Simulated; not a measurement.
# O8Ag2La2Ti2, PBE: a self-consistent calculation at fixed positions

Program: an electronic-structure code (development build), plane waves with its own PAW datasets. The cell is a slab in vacuum. It was generated, and needn't be a real material.

## Input

Lengths are in Å, energies in eV and positions fractional. Keys for the starting density, mixing and convergence are left out.

```yaml
crystal:
  lattice:
    - [3.804232, 0.0, 0.0]
    - [0.11314, -3.78359, 0.0]
    - [0.0, 0.0, 28.11896082]
  atoms:
    - { symbol: O, position: [0.010599, 0.049033, 0.61414052] }
    - { symbol: O, position: [0.493053, 0.549134, 0.61500157] }
    - { symbol: O, position: [0.496532, 0.510608, 0.3850077] }
    - { symbol: O, position: [0.002128, 0.026171, 0.38532664] }
    - { symbol: Ag, position: [0.492702, 0.999376, 0.30228713] }
    - { symbol: Ag, position: [0.013905, 0.563962, 0.69771287] }
    - { symbol: La, position: [0.511019, 0.025819, 0.44932026] }
    - { symbol: La, position: [0.00981, 0.549146, 0.55183965] }
    - { symbol: Ti, position: [0.518937, 0.061589, 0.62930046], spin: 1.0 }
    - { symbol: Ti, position: [0.995102, 0.51037, 0.3687226], spin: 1.0 }
    - { symbol: O, position: [0.491152, 0.047714, 0.53605342] }
    - { symbol: O, position: [0.984481, 0.526232, 0.46137501] }
    - { symbol: O, position: [0.509519, 0.069067, 0.69013328] }
    - { symbol: O, position: [0.001123, 0.518475, 0.30777548] }
kpoints:
  mp_grid: { grid: [5, 5, 1], shift: [0.0, 0.0, 0.0] }
magnetization:
  spin_polarized: true
scf:
  occupations: { method: fermi_dirac, width: 0.1119 }
hamiltonian:
  pseudopotentials: { kind: paw }
  xc: pbe
efield:
  axis: 3
  dipole_correction: true
basis:
  ecutwfc: 420
```

## Result

- Free energy: -37234.7103 eV per cell, -2659.6222 eV per atom (its zero depends on the PAW datasets)
- Energy extrapolated to zero smearing: -37234.7092 eV per cell
- Valence electrons: 132
- k-points at the start of the run: 13
- Spin: collinear, with every site's spin moment under 0.01 μB

Electrons near each atom are the smooth valence density's integral over a sphere (radii in Å: O 0.95, Ag 1.40, La 1.40, Ti 1.40). The spheres may overlap, only waves up to 11 Å⁻¹ are summed, and the values aren't ionic charges.

| Atom | Electrons |
|---|---|
| O 1 | 5.75 |
| O 2 | 5.75 |
| O 3 | 5.74 |
| O 4 | 5.74 |
| Ag 5 | 17.73 |
| Ag 6 | 17.72 |
| La 7 | 8.18 |
| La 8 | 8.17 |
| Ti 9 | 12.45 |
| Ti 10 | 12.38 |
| O 11 | 5.61 |
| O 12 | 5.60 |
| O 13 | 5.64 |
| O 14 | 5.64 |

Long-wave Fourier components of the smooth valence density, as its integral over the cell times exp(-iG·r), in electrons:

| h k l | d, Å | Re | Im |
|---|---|---|---|
| 0 0 1 | 28.119 | -83.0 | -0.17 |
| 0 0 2 | 14.059 | -9.48 | -0.06 |
| 0 0 3 | 9.373 | 51.2 | 0.44 |
| 0 0 4 | 7.030 | -21.8 | -0.39 |
| 0 0 5 | 5.624 | -16.0 | -0.12 |
| 0 0 6 | 4.686 | 11.2 | 0.55 |
| 0 0 7 | 4.017 | 14.5 | -0.58 |
| 1 0 0 | 3.803 | 0.00 | -0.88 |
| 0 1 0 | 3.784 | 0.09 | 1.16 |
| 1 0 1 | 3.768 | 0.52 | 6.74 |
| 1 0 -1 | 3.768 | -0.24 | -6.81 |
| 0 1 1 | 3.750 | -0.65 | -5.72 |
| 0 1 -1 | 3.750 | 0.70 | 7.39 |
| 1 0 2 | 3.671 | -0.89 | 5.15 |

This state isn't known to be the ground state.
